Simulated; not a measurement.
# RbO3Cl, PBE: a self-consistent calculation at fixed positions

Program: an electronic-structure code (development build), plane waves with its own PAW datasets. The cell is disordered. It was generated, and needn't be a real material.

## Input

Lengths are in Å, energies in eV and positions fractional. Keys for the starting density, mixing and convergence are left out.

```yaml
crystal:
  lattice:
    - [4.289123, 0.496576, -0.284994]
    - [-0.302371, 4.420627, -0.437047]
    - [0.353763, 0.387274, 5.046507]
  atoms:
    - { symbol: Rb, position: [0.730536, 0.251294, 0.4092] }
    - { symbol: O, position: [0.707155, 0.853437, 0.924322] }
    - { symbol: O, position: [0.257194, 0.360231, 0.992385] }
    - { symbol: O, position: [0.18261, 0.72522, 0.318463] }
    - { symbol: Cl, position: [0.252262, 0.85906, 0.732657] }
kpoints:
  mp_grid: { grid: [4, 4, 4], shift: [0.0, 0.0, 0.0] }
magnetization:
  spin_polarized: false
scf:
  occupations: { method: gaussian, width: 0.1517 }
  lower_state_search: "off"
hamiltonian:
  pseudopotentials: { kind: paw }
  xc: pbe
basis:
  ecutwfc: 420
```

## Result

- Free energy: -6038.1097 eV per cell, -1207.6219 eV per atom (its zero depends on the PAW datasets)
- Energy extrapolated to zero smearing: -6038.0712 eV per cell
- Valence electrons: 34
- k-points at the start of the run: 36
- Spin: not polarised

Electrons near each atom are the smooth valence density's integral over a sphere (radii in Å: Rb 1.40, O 0.95, Cl 1.28). The spheres may overlap, only waves up to 11 Å⁻¹ are summed, and the values aren't ionic charges.

| Atom | Electrons |
|---|---|
| Rb 1 | 7.46 |
| O 2 | 5.20 |
| O 3 | 5.16 |
| O 4 | 5.21 |
| Cl 5 | 5.82 |

Long-wave Fourier components of the smooth valence density, as the integral over the cell of the density times exp(-iG·r), in electrons:

| h k l | d, Å | Re | Im |
|---|---|---|---|
| 0 0 1 | 5.071 | 1.90 | -0.49 |
| 0 1 0 | 4.444 | 2.04 | 2.98 |
| 1 0 0 | 4.321 | -0.28 | -3.74 |
| 0 1 -1 | 3.389 | 2.45 | -2.73 |
| 1 0 1 | 3.312 | -1.01 | -4.33 |
| 0 1 1 | 3.298 | -3.15 | 5.50 |
| 1 0 -1 | 3.267 | -2.16 | -0.33 |
| 1 1 0 | 3.184 | 3.47 | 5.31 |
| 1 -1 0 | 3.018 | -4.87 | 2.27 |
| 1 1 -1 | 2.708 | -14.0 | 7.54 |
| 1 1 1 | 2.685 | -7.68 | -1.75 |
| 1 -1 1 | 2.627 | 8.81 | 10.5 |
| 1 -1 -1 | 2.562 | 10.7 | 1.61 |
| 0 0 2 | 2.536 | 2.31 | 8.74 |

This state isn't known to be the ground state.
